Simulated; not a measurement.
# LuO6RuBa2, PBE: a self-consistent calculation at fixed positions

Program: an electronic-structure code (development build), plane waves with its own PAW datasets. The cell is strained, with displaced atoms. It was generated, and needn't be a real material.

## Input

Lengths are in Å, energies in eV and positions fractional. Keys for the starting density, mixing and convergence are left out.

```yaml
crystal:
  lattice:
    - [-0.055197, 4.201147, 4.157972]
    - [4.135892, -0.042779, 4.145554]
    - [4.085271, 4.138108, 0.007842]
  atoms:
    - { symbol: Lu, position: [0.982317, 0.997719, 0.980584] }
    - { symbol: O, position: [0.711033, 0.296092, 0.255508] }
    - { symbol: O, position: [0.278521, 0.703273, 0.260821] }
    - { symbol: O, position: [0.267995, 0.726996, 0.712315] }
    - { symbol: O, position: [0.74938, 0.299667, 0.696985] }
    - { symbol: O, position: [0.257028, 0.257314, 0.72532] }
    - { symbol: O, position: [0.692959, 0.732756, 0.281196] }
    - { symbol: Ru, position: [0.497125, 0.529885, 0.485903] }
    - { symbol: Ba, position: [0.227126, 0.242803, 0.268541] }
    - { symbol: Ba, position: [0.746677, 0.775015, 0.7585] }
kpoints:
  mp_grid: { grid: [4, 4, 4], shift: [0.5, 0.0, 0.5] }
magnetization:
  spin_polarized: false
scf:
  occupations: { method: fermi_dirac }
  lower_state_search: "off"
hamiltonian:
  pseudopotentials: { kind: paw }
  xc: pbe
basis:
  ecutwfc: 420
```

## Result

- Free energy: -35921.4312 eV per cell, -3592.1431 eV per atom (its zero depends on the PAW datasets)
- Energy extrapolated to zero smearing: -35921.3097 eV per cell
- Valence electrons: 97
- k-points at the start of the run: 32
- Spin: not polarised

Electrons near each atom are the smooth valence density's integral over a sphere (radii in Å: Lu 1.40, O 0.95, Ru 1.40, Ba 1.40). The spheres may overlap, only waves up to 11 Å⁻¹ are summed, and the values aren't ionic charges.

| Atom | Electrons |
|---|---|
| Lu 1 | 23.06 |
| O 2 | 5.68 |
| O 3 | 5.70 |
| O 4 | 5.82 |
| O 5 | 5.71 |
| O 6 | 5.64 |
| O 7 | 5.93 |
| Ru 8 | 17.10 |
| Ba 9 | 7.40 |
| Ba 10 | 7.39 |

Long-wave Fourier components of the smooth valence density, as its integral over the cell times exp(-iG·r), in electrons:

| h k l | d, Å | Re | Im |
|---|---|---|---|
| 1 0 0 | 4.852 | 3.93 | 1.70 |
| 0 1 0 | 4.833 | 3.39 | 2.54 |
| 1 1 1 | 4.767 | 3.31 | 5.69 |
| 0 0 1 | 4.755 | 2.35 | 1.14 |
| 1 0 1 | 4.190 | 30.9 | 8.66 |
| 1 1 0 | 4.148 | 31.5 | -2.74 |
| 0 1 1 | 4.137 | 31.7 | 4.22 |
| 1 -1 0 | 2.982 | 25.2 | 5.11 |
| 2 1 1 | 2.955 | 23.6 | 4.72 |
| 0 1 -1 | 2.941 | 24.7 | -5.03 |
| 1 0 -1 | 2.931 | 24.6 | -2.86 |
| 1 2 1 | 2.928 | 23.2 | -0.48 |
| 1 1 2 | 2.907 | 23.1 | 3.45 |
| 2 0 1 | 2.543 | 5.77 | 3.16 |

This state isn't known to be the ground state.
